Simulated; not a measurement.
# InKRb2Te6, r2SCAN: a self-consistent calculation at fixed positions

Program: an electronic-structure code (development build), plane waves with its own PAW datasets. The cell is a known structure type with other elements put in, at an estimated volume. It was generated, and needn't be a real material.

## Input

Lengths are in Å, energies in eV and positions fractional. Keys for the starting density, mixing and convergence are left out.

```yaml
crystal:
  lattice:
    - [0.0, 7.50625, 0.0]
    - [7.50625, 0.0, 0.0]
    - [3.753125, 3.753125, -5.319389]
  atoms:
    - { symbol: In, position: [0.0, 0.0, 0.0] }
    - { symbol: K, position: [0.5, 0.5, 0.0] }
    - { symbol: Rb, position: [0.75, 0.25, 0.5] }
    - { symbol: Rb, position: [0.25, 0.75, 0.5] }
    - { symbol: Te, position: [0.261, 0.807, 0.0] }
    - { symbol: Te, position: [0.807, 0.739, 0.0] }
    - { symbol: Te, position: [0.739, 0.193, 0.0] }
    - { symbol: Te, position: [0.193, 0.261, 0.0] }
    - { symbol: Te, position: [0.214, 0.214, 0.572] }
    - { symbol: Te, position: [0.786, 0.786, 0.428] }
kpoints:
  mp_grid: { grid: [3, 3, 4], shift: [0.0, 0.0, 0.0] }
magnetization:
  spin_polarized: false
scf:
  occupations: { method: fermi_dirac }
  lower_state_search: "off"
hamiltonian:
  pseudopotentials: { kind: paw }
  xc: r2scan
basis:
  ecutwfc: 500
```

## Result

- Free energy: -55672.5509 eV per cell, -5567.2551 eV per atom (its zero depends on the PAW datasets)
- Energy extrapolated to zero smearing: -55672.4167 eV per cell
- Valence electrons: 136
- k-points at the start of the run: 19
- Spin: not polarised

Electrons near each atom are the smooth valence density's integral over a sphere (radii in Å: In 1.40, K 1.40, Rb 1.40, Te 1.40). The spheres may overlap, only waves up to 11 Å⁻¹ are summed, and the values aren't ionic charges.

| Atom | Electrons |
|---|---|
| In 1 | 12.96 |
| K 2 | 8.09 |
| Rb 3 | 7.49 |
| Rb 4 | 7.49 |
| Te 5 | 14.29 |
| Te 6 | 14.28 |
| Te 7 | 14.29 |
| Te 8 | 14.28 |
| Te 9 | 14.36 |
| Te 10 | 14.36 |

Long-wave Fourier components of the smooth valence density, as its integral over the cell times exp(-iG·r), in electrons:

| h k l | d, Å | Re | Im |
|---|---|---|---|
| 0 1 0 | 6.133 | 17.5 | 0.00 |
| 1 0 0 | 6.133 | 17.5 | 0.00 |
| 0 1 1 | 6.133 | 17.5 | 0.00 |
| 1 0 1 | 6.133 | 17.5 | 0.00 |
| 0 0 1 | 5.319 | 33.4 | 0.00 |
| 1 1 1 | 5.308 | 29.3 | 0.00 |
| 1 -1 0 | 5.308 | 29.3 | 0.00 |
| 1 1 0 | 3.757 | 4.26 | 0.00 |
| 1 -1 1 | 3.757 | 4.26 | 0.00 |
| 1 -1 -1 | 3.757 | 4.26 | 0.00 |
| 1 1 2 | 3.757 | 4.25 | 0.00 |
| 0 2 1 | 3.753 | 8.69 | 0.00 |
| 2 0 1 | 3.753 | 8.68 | 0.00 |
| 0 1 -1 | 3.206 | -4.25 | 0.00 |

This state isn't known to be the ground state.
